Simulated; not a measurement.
# NdSn3, a composed functional: a self-consistent calculation at fixed positions

Program: an electronic-structure code (development build), plane waves with its own PAW datasets. The cell is a known structure type with other elements put in, at an estimated volume. It was generated, and needn't be a real material.

## Input

Lengths are in Å, energies in eV and positions fractional. Keys for the starting density, mixing and convergence are left out.

```yaml
crystal:
  lattice:
    - [4.662243, 0.0, 0.0]
    - [0.0, 4.662243, 0.0]
    - [0.0, 0.0, 4.662243]
  atoms:
    - { symbol: Nd, position: [0.0, 0.0, 0.0] }
    - { symbol: Sn, position: [0.0, 0.5, 0.5] }
    - { symbol: Sn, position: [0.5, 0.0, 0.5] }
    - { symbol: Sn, position: [0.5, 0.5, 0.0] }
kpoints:
  mp_grid: { grid: [2, 2, 2], shift: [0, 0, 0] }
magnetization:
  spin_polarized: false
scf:
  occupations: { method: cold, width: 0.165 }
hamiltonian:
  pseudopotentials: { kind: paw }
  xc: { exchange: pbe, correlation: pbe, exx: { coeff: 0.137 } }
basis:
  ecutwfc: 420
```

## Result

The hybrid ran on the mesh above. Its free energy and density were then corrected to a 4×4×4 mesh, by adding the change that a PBE run showed between the two meshes.

- Free energy: -25408.8457 eV per cell, -6352.2114 eV per atom (its zero depends on the PAW datasets)
- Valence electrons: 56
- Spin: not polarised

Electrons near each atom are the smooth valence density's integral over a sphere (radii in Å: Nd 1.40, Sn 1.40). The spheres may overlap, only waves up to 11 Å⁻¹ are summed, and the values aren't ionic charges.

| Atom | Electrons |
|---|---|
| Nd 1 | 11.58 |
| Sn 2 | 12.22 |
| Sn 3 | 12.25 |
| Sn 4 | 12.25 |

Long-wave Fourier components of the smooth valence density, as its integral over the cell times exp(-iG·r), in electrons:

| h k l | d, Å | Re | Im |
|---|---|---|---|
| 0 0 1 | 4.662 | -1.03 | 0.00 |
| 0 1 0 | 4.662 | -1.04 | 0.00 |
| 1 0 0 | 4.662 | -1.03 | 0.00 |
| 0 1 1 | 3.297 | -1.57 | 0.00 |
| 0 1 -1 | 3.297 | -1.57 | 0.00 |
| 1 0 1 | 3.297 | -1.53 | 0.00 |
| 1 0 -1 | 3.297 | -1.53 | 0.00 |
| 1 1 0 | 3.297 | -1.52 | 0.00 |
| 1 -1 0 | 3.297 | -1.52 | 0.00 |
| 1 1 1 | 2.692 | 27.7 | 0.00 |
| 1 1 -1 | 2.692 | 27.7 | 0.00 |
| 1 -1 1 | 2.692 | 27.7 | 0.00 |
| 1 -1 -1 | 2.692 | 27.7 | 0.00 |
| 0 0 2 | 2.331 | 23.3 | 0.00 |

A later search on this cell and these settings reached a state 70 meV per atom lower, so the state above isn't the ground state.
